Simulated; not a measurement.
# Si4Au4Cd4, a composed functional: a self-consistent calculation at fixed positions

Program: an electronic-structure code (development build), plane waves with its own PAW datasets. The cell is disordered. It was generated, and needn't be a real material.

## Input

Lengths are in Å, energies in eV and positions fractional. Keys for the starting density, mixing and convergence are left out.

```yaml
crystal:
  lattice:
    - [6.67454, 0.524321, -0.04594]
    - [-0.981312, 6.397797, -0.448319]
    - [-0.371945, -2.172694, 6.869526]
  atoms:
    - { symbol: Si, position: [0.617205, 0.567489, 0.308404] }
    - { symbol: Si, position: [0.789726, 0.361632, 0.945246] }
    - { symbol: Si, position: [0.975925, 0.006358, 0.237646] }
    - { symbol: Si, position: [0.626997, 0.097743, 0.110072] }
    - { symbol: Au, position: [0.47102, 0.614613, 0.92717] }
    - { symbol: Au, position: [0.873487, 0.751773, 0.837078] }
    - { symbol: Au, position: [0.202878, 0.290193, 0.592106] }
    - { symbol: Au, position: [0.382398, 0.91158, 0.321282] }
    - { symbol: Cd, position: [0.749387, 0.290577, 0.528186] }
    - { symbol: Cd, position: [0.23183, 0.344054, 0.189199] }
    - { symbol: Cd, position: [0.016603, 0.713235, 0.443915] }
    - { symbol: Cd, position: [0.29588, 0.974995, 0.809829] }
kpoints:
  mp_grid: { grid: [3, 3, 3], shift: [0.5, 0.0, 0.5] }
magnetization:
  spin_polarized: false
scf:
  occupations: { method: fermi_dirac }
  lower_state_search: "off"
hamiltonian:
  pseudopotentials: { kind: paw }
  xc: { exchange: r2scan, correlation: pbe }
basis:
  ecutwfc: 500
```

## Result

- Free energy: -88268.2681 eV per cell, -7355.6890 eV per atom (its zero depends on the PAW datasets)
- Energy extrapolated to zero smearing: -88268.1769 eV per cell
- Valence electrons: 172
- k-points at the start of the run: 14
- Spin: not polarised

Electrons near each atom are the smooth valence density's integral over a sphere (radii in Å: Si 1.40, Au 1.40, Cd 1.40). The spheres may overlap, only waves up to 11 Å⁻¹ are summed, and the values aren't ionic charges.

| Atom | Electrons |
|---|---|
| Si 1 | 2.96 |
| Si 2 | 2.86 |
| Si 3 | 3.02 |
| Si 4 | 3.05 |
| Au 5 | 17.71 |
| Au 6 | 17.70 |
| Au 7 | 17.70 |
| Au 8 | 17.72 |
| Cd 9 | 18.61 |
| Cd 10 | 18.64 |
| Cd 11 | 18.65 |
| Cd 12 | 18.59 |

Long-wave Fourier components of the smooth valence density, as its integral over the cell times exp(-iG·r), in electrons:

| h k l | d, Å | Re | Im |
|---|---|---|---|
| 0 0 1 | 6.700 | -14.6 | 6.27 |
| 1 0 0 | 6.633 | 1.84 | -30.3 |
| 0 1 0 | 6.029 | -2.53 | 5.65 |
| 0 1 -1 | 5.607 | 7.30 | 17.2 |
| 1 0 -1 | 5.011 | -12.2 | -7.83 |
| 1 -1 0 | 4.726 | 2.80 | -18.5 |
| 1 0 1 | 4.463 | -34.0 | -0.22 |
| 1 -1 1 | 4.293 | 44.0 | 27.7 |
| 1 1 -1 | 4.271 | -8.84 | -12.9 |
| 1 1 0 | 4.237 | -15.6 | -9.79 |
| 0 1 1 | 3.841 | -9.20 | 22.1 |
| 1 -1 -1 | 3.539 | 11.5 | 4.81 |
| 0 1 -2 | 3.521 | 34.6 | -22.9 |
| 0 0 2 | 3.350 | 1.52 | 24.2 |

This state isn't known to be the ground state.
